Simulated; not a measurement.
# H2Al2Sr, PBE: a self-consistent calculation at fixed positions

Program: an electronic-structure code (development build), plane waves with its own PAW datasets. The cell matches entry 1521079 of the Crystallography Open Database, at 0.977 times its volume per atom.

## Input

Lengths are in Å, energies in eV and positions fractional. Keys for the starting density, mixing and convergence are left out.

```yaml
crystal:
  lattice:
    - [2.245281, 3.888936, 0.0]
    - [-2.245281, 3.888936, 0.0]
    - [0.0, 0.0, 4.685156]
  atoms:
    - { symbol: H, position: [0.3333, 0.3334, 0.0976] }
    - { symbol: H, position: [0.6667, 0.6666, 0.9024] }
    - { symbol: Al, position: [0.3333, 0.3334, 0.4589] }
    - { symbol: Al, position: [0.6667, 0.6666, 0.5411] }
    - { symbol: Sr, position: [0.0, 0.0, 0.0] }
kpoints:
  mp_grid: { grid: [5, 5, 4], shift: [0.0, 0.0, 0.0] }
magnetization:
  spin_polarized: false
scf:
  occupations: { method: fermi_dirac }
  lower_state_search: "off"
hamiltonian:
  pseudopotentials: { kind: paw }
  xc: pbe
basis:
  ecutwfc: 420
```

## Result

- Free energy: -4652.4474 eV per cell, -930.4895 eV per atom (its zero depends on the PAW datasets)
- Energy extrapolated to zero smearing: -4652.4402 eV per cell
- Valence electrons: 18
- k-points at the start of the run: 33
- Spin: not polarised

Electrons near each atom are the smooth valence density's integral over a sphere (radii in Å: H 0.66, Al 1.40, Sr 1.40). The spheres may overlap, only waves up to 11 Å⁻¹ are summed, and the values aren't ionic charges.

| Atom | Electrons |
|---|---|
| H 1 | 0.67 |
| H 2 | 0.67 |
| Al 3 | 2.24 |
| Al 4 | 2.24 |
| Sr 5 | 8.03 |

Long-wave Fourier components of the smooth valence density, as its integral over the cell times exp(-iG·r), in electrons:

| h k l | d, Å | Re | Im |
|---|---|---|---|
| 0 0 1 | 4.685 | 5.17 | 0.00 |
| 0 1 0 | 3.889 | 4.00 | 0.00 |
| 1 1 0 | 3.889 | 4.00 | 0.00 |
| 1 0 0 | 3.889 | 4.00 | 0.00 |
| 0 1 1 | 2.992 | 3.50 | 0.00 |
| 0 1 -1 | 2.992 | 5.47 | 0.00 |
| 1 1 1 | 2.992 | 5.47 | 0.00 |
| 1 1 -1 | 2.992 | 3.50 | 0.00 |
| 1 0 1 | 2.992 | 3.50 | 0.00 |
| 1 0 -1 | 2.992 | 5.47 | 0.00 |
| 0 0 2 | 2.343 | 3.85 | 0.00 |
| 1 2 0 | 2.245 | 3.95 | 0.00 |
| 1 -1 0 | 2.245 | 3.95 | 0.00 |
| 2 1 0 | 2.245 | 3.95 | 0.00 |

This state isn't known to be the ground state.
